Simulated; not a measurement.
# Er6Ge2Al3Ni2, a composed functional: a self-consistent calculation at fixed positions

Program: an electronic-structure code (development build), plane waves with its own PAW datasets. The system is an isolated atom, molecule or cluster in a periodic box.

## Input

Lengths are in Å, energies in eV and positions fractional. Keys for the starting density, mixing and convergence are left out.

```yaml
crystal:
  lattice:
    - [14.554055, 0.0, 0.0]
    - [0.0, 14.554055, 0.0]
    - [0.0, 0.0, 14.554055]
  atoms:
    - { symbol: Er, position: [0.513264988, 0.33872849, 0.36172427] }
    - { symbol: Er, position: [0.513264988, 0.33872849, 0.63827573] }
    - { symbol: Ge, position: [0.378470741, 0.368445644, 0.5] }
    - { symbol: Al, position: [0.659562698, 0.407876428, 0.5] }
    - { symbol: Er, position: [0.513264988, 0.66127151, 0.36172427] }
    - { symbol: Er, position: [0.336832215, 0.5, 0.36172427] }
    - { symbol: Er, position: [0.513264988, 0.66127151, 0.63827573] }
    - { symbol: Er, position: [0.336832215, 0.5, 0.63827573] }
    - { symbol: Ge, position: [0.378516318, 0.631554356, 0.5] }
    - { symbol: Al, position: [0.5, 0.5, 0.5] }
    - { symbol: Ni, position: [0.606375132, 0.5, 0.36172427] }
    - { symbol: Ni, position: [0.606375132, 0.5, 0.63827573] }
    - { symbol: Al, position: [0.659562698, 0.592123572, 0.5] }
kpoints:
  mp_grid: { grid: [1, 1, 1], shift: [0.0, 0.0, 0.0] }
magnetization:
  spin_polarized: false
scf:
  occupations: { method: fermi_dirac }
  lower_state_search: "off"
hamiltonian:
  pseudopotentials: { kind: paw }
  xc: { exchange: { rpw86: 0.55, b88: 0.45 }, correlation: pbesol }
total_charge: -1
basis:
  ecutwfc: 420
```

## Result

- Free energy: -94914.7915 eV per cell, -7301.1378 eV per atom (its zero depends on the PAW datasets)
- Energy extrapolated to zero smearing: -94912.9636 eV per cell
- Valence electrons: 206
- k-points at the start of the run: 1
- Spin: not polarised

Electrons near each atom are the smooth valence density's integral over a sphere (radii in Å: Er 1.40, Ge 1.40, Al 1.40, Ni 1.38). The spheres may overlap, only waves up to 11 Å⁻¹ are summed, and the values aren't ionic charges.

| Atom | Electrons |
|---|---|
| Er 1 | 20.04 |
| Er 2 | 20.04 |
| Ge 3 | 13.05 |
| Al 4 | 2.03 |
| Er 5 | 20.04 |
| Er 6 | 20.04 |
| Er 7 | 20.04 |
| Er 8 | 20.04 |
| Ge 9 | 13.05 |
| Al 10 | 2.41 |
| Ni 11 | 17.53 |
| Ni 12 | 17.53 |
| Al 13 | 2.03 |

Long-wave Fourier components of the smooth valence density, as its integral over the cell times exp(-iG·r), in electrons:

| h k l | d, Å | Re | Im |
|---|---|---|---|
| 0 0 1 | 14.554 | -143 | 0.00 |
| 0 1 0 | 14.554 | -151 | 0.00 |
| 1 0 0 | 14.554 | -162 | -21.6 |
| 0 1 1 | 10.291 | 104 | 0.00 |
| 0 1 -1 | 10.291 | 104 | 0.00 |
| 1 0 1 | 10.291 | 111 | 18.9 |
| 1 0 -1 | 10.291 | 111 | 18.9 |
| 1 1 0 | 10.291 | 112 | 19.0 |
| 1 -1 0 | 10.291 | 112 | 19.0 |
| 1 1 1 | 8.403 | -77.1 | -15.3 |
| 1 1 -1 | 8.403 | -77.1 | -15.3 |
| 1 -1 1 | 8.403 | -77.1 | -15.3 |
| 1 -1 -1 | 8.403 | -77.1 | -15.3 |
| 0 0 2 | 7.277 | 8.14 | 0.00 |

This state isn't known to be the ground state.
